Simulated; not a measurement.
# GeGa4O8, PBE: a self-consistent calculation at fixed positions

Program: an electronic-structure code (development build), plane waves with its own PAW datasets. The cell is a slab in vacuum. It was generated, and needn't be a real material.

## Input

Lengths are in Å, energies in eV and positions fractional. Keys for the starting density, mixing and convergence are left out.

```yaml
crystal:
  lattice:
    - [6.211833, 0.0, 0.0]
    - [-0.286437, 7.753653, 0.0]
    - [0.0, 0.0, 13.152733]
  atoms:
    - { symbol: Ge, position: [0.069212, 0.009915, 0.099582] }
    - { symbol: Ga, position: [0.16658, 0.64319, 0.042769] }
    - { symbol: Ga, position: [0.960428, 0.413397, 0.17853] }
    - { symbol: Ga, position: [0.672955, 0.73621, 0.073194] }
    - { symbol: Ga, position: [0.442969, 0.348925, 0.146187] }
    - { symbol: O, position: [0.189993, 0.827408, 0.123746] }
    - { symbol: O, position: [0.926608, 0.280719, 0.080885] }
    - { symbol: O, position: [0.863658, 0.580144, 0.062533] }
    - { symbol: O, position: [0.272501, 0.535264, 0.147226] }
    - { symbol: O, position: [0.809458, 0.910532, 0.027936] }
    - { symbol: O, position: [0.306291, 0.114767, 0.193287] }
    - { symbol: O, position: [0.592758, 0.759851, 0.19341] }
    - { symbol: O, position: [0.485416, 0.333325, 0.013768] }
kpoints:
  mp_grid: { grid: [3, 3, 1], shift: [0.5, 0.5, 0.0] }
magnetization:
  spin_polarized: false
scf:
  occupations: { method: fermi_dirac }
  lower_state_search: "off"
hamiltonian:
  pseudopotentials: { kind: paw }
  xc: pbe
basis:
  ecutwfc: 420
```

## Result

- Free energy: -23950.6952 eV per cell, -1842.3612 eV per atom (its zero depends on the PAW datasets)
- Energy extrapolated to zero smearing: -23950.5679 eV per cell
- Valence electrons: 114
- k-points at the start of the run: 5
- Spin: not polarised

Electrons near each atom are the smooth valence density's integral over a sphere (radii in Å: Ge 1.40, Ga 1.40, O 0.95). The spheres may overlap, only waves up to 11 Å⁻¹ are summed, and the values aren't ionic charges.

| Atom | Electrons |
|---|---|
| Ge 1 | 13.56 |
| Ga 2 | 13.04 |
| Ga 3 | 12.70 |
| Ga 4 | 14.15 |
| Ga 5 | 12.74 |
| O 6 | 5.81 |
| O 7 | 5.60 |
| O 8 | 5.74 |
| O 9 | 5.75 |
| O 10 | 5.71 |
| O 11 | 5.45 |
| O 12 | 5.53 |
| O 13 | 5.46 |

Long-wave Fourier components of the smooth valence density, as the integral over the cell of the density times exp(-iG·r), in electrons:

| h k l | d, Å | Re | Im |
|---|---|---|---|
| 0 0 1 | 13.153 | 82.0 | -65.0 |
| 0 1 0 | 7.754 | -15.1 | 8.02 |
| 0 1 1 | 6.679 | -10.5 | 20.0 |
| 0 1 -1 | 6.679 | -9.03 | 1.27 |
| 0 0 2 | 6.576 | 18.6 | -77.9 |
| 1 0 0 | 6.208 | 11.5 | -7.49 |
| 1 0 1 | 5.614 | 2.46 | -7.78 |
| 1 0 -1 | 5.614 | 19.1 | 2.63 |
| 0 1 2 | 5.015 | 4.62 | 24.2 |
| 0 1 -2 | 5.015 | -3.66 | 5.14 |
| 1 -1 0 | 4.936 | 12.5 | -2.60 |
| 1 1 0 | 4.761 | -3.12 | 2.25 |
| 1 -1 1 | 4.621 | 9.79 | -8.69 |
| 1 -1 -1 | 4.621 | 11.2 | 3.44 |

This state isn't known to be the ground state.
